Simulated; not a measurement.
# Ca2Au4, HSE06: a self-consistent calculation at fixed positions

Program: an electronic-structure code (development build), plane waves with its own PAW datasets. The cell matches entry 1510368 of the Crystallography Open Database, at 1.029 times its volume per atom.

## Input

Lengths are in Å, energies in eV and positions fractional. Keys for the starting density, mixing and convergence are left out.

```yaml
crystal:
  lattice:
    - [-2.321866, 3.576178, 4.065789]
    - [4.643732, 0.0, 0.0]
    - [2.321866, 3.576178, -4.065789]
  atoms:
    - { symbol: Ca, position: [0.8, 0.55, 0.7] }
    - { symbol: Ca, position: [0.2, 0.45, 0.3] }
    - { symbol: Au, position: [0.22, 0.17, 0.88] }
    - { symbol: Au, position: [0.62, 0.17, 0.28] }
    - { symbol: Au, position: [0.78, 0.83, 0.12] }
    - { symbol: Au, position: [0.38, 0.83, 0.72] }
kpoints:
  mp_grid: { grid: [2, 3, 2], shift: [0, 0, 0] }
magnetization:
  spin_polarized: false
scf:
  occupations: { method: fermi_dirac }
hamiltonian:
  pseudopotentials: { kind: paw }
  xc: hse06
basis:
  ecutwfc: 420
```

## Result

The hybrid ran on the mesh above. Its free energy and density were then corrected to a 4×5×4 mesh, by adding the change that a PBE run showed between the two meshes.

- Free energy: -56248.2189 eV per cell, -9374.7032 eV per atom (its zero depends on the PAW datasets)
- Valence electrons: 96
- k-points at the start of the run: 6
- Spin: not polarised

Electrons near each atom are the smooth valence density's integral over a sphere (radii in Å: Ca 1.40, Au 1.40). The spheres may overlap, only waves up to 11 Å⁻¹ are summed, and the values aren't ionic charges.

| Atom | Electrons |
|---|---|
| Ca 1 | 8.35 |
| Ca 2 | 8.35 |
| Au 3 | 17.93 |
| Au 4 | 17.93 |
| Au 5 | 17.93 |
| Au 6 | 17.93 |

Long-wave Fourier components of the smooth valence density, as its integral over the cell times exp(-iG·r), in electrons:

| h k l | d, Å | Re | Im |
|---|---|---|---|
| 0 0 1 | 5.370 | 12.7 | 0.00 |
| 1 0 0 | 5.370 | -12.7 | 0.00 |
| 1 0 -1 | 4.066 | -19.9 | 0.00 |
| 0 1 0 | 4.032 | 14.8 | 0.00 |
| 1 -1 -1 | 4.032 | 14.8 | 0.00 |
| 1 0 1 | 3.576 | 30.9 | 0.00 |
| 0 1 -1 | 2.813 | 17.6 | 0.00 |
| 1 1 0 | 2.813 | -17.6 | 0.00 |
| 1 -1 -2 | 2.813 | 17.6 | 0.00 |
| 2 -1 -1 | 2.813 | -17.6 | 0.00 |
| 0 0 2 | 2.685 | -26.5 | 0.00 |
| 2 0 0 | 2.685 | -26.5 | 0.00 |
| 0 1 2 | 2.676 | 25.9 | 0.00 |
| 1 1 1 | 2.676 | 25.9 | 0.00 |

This state isn't known to be the ground state.
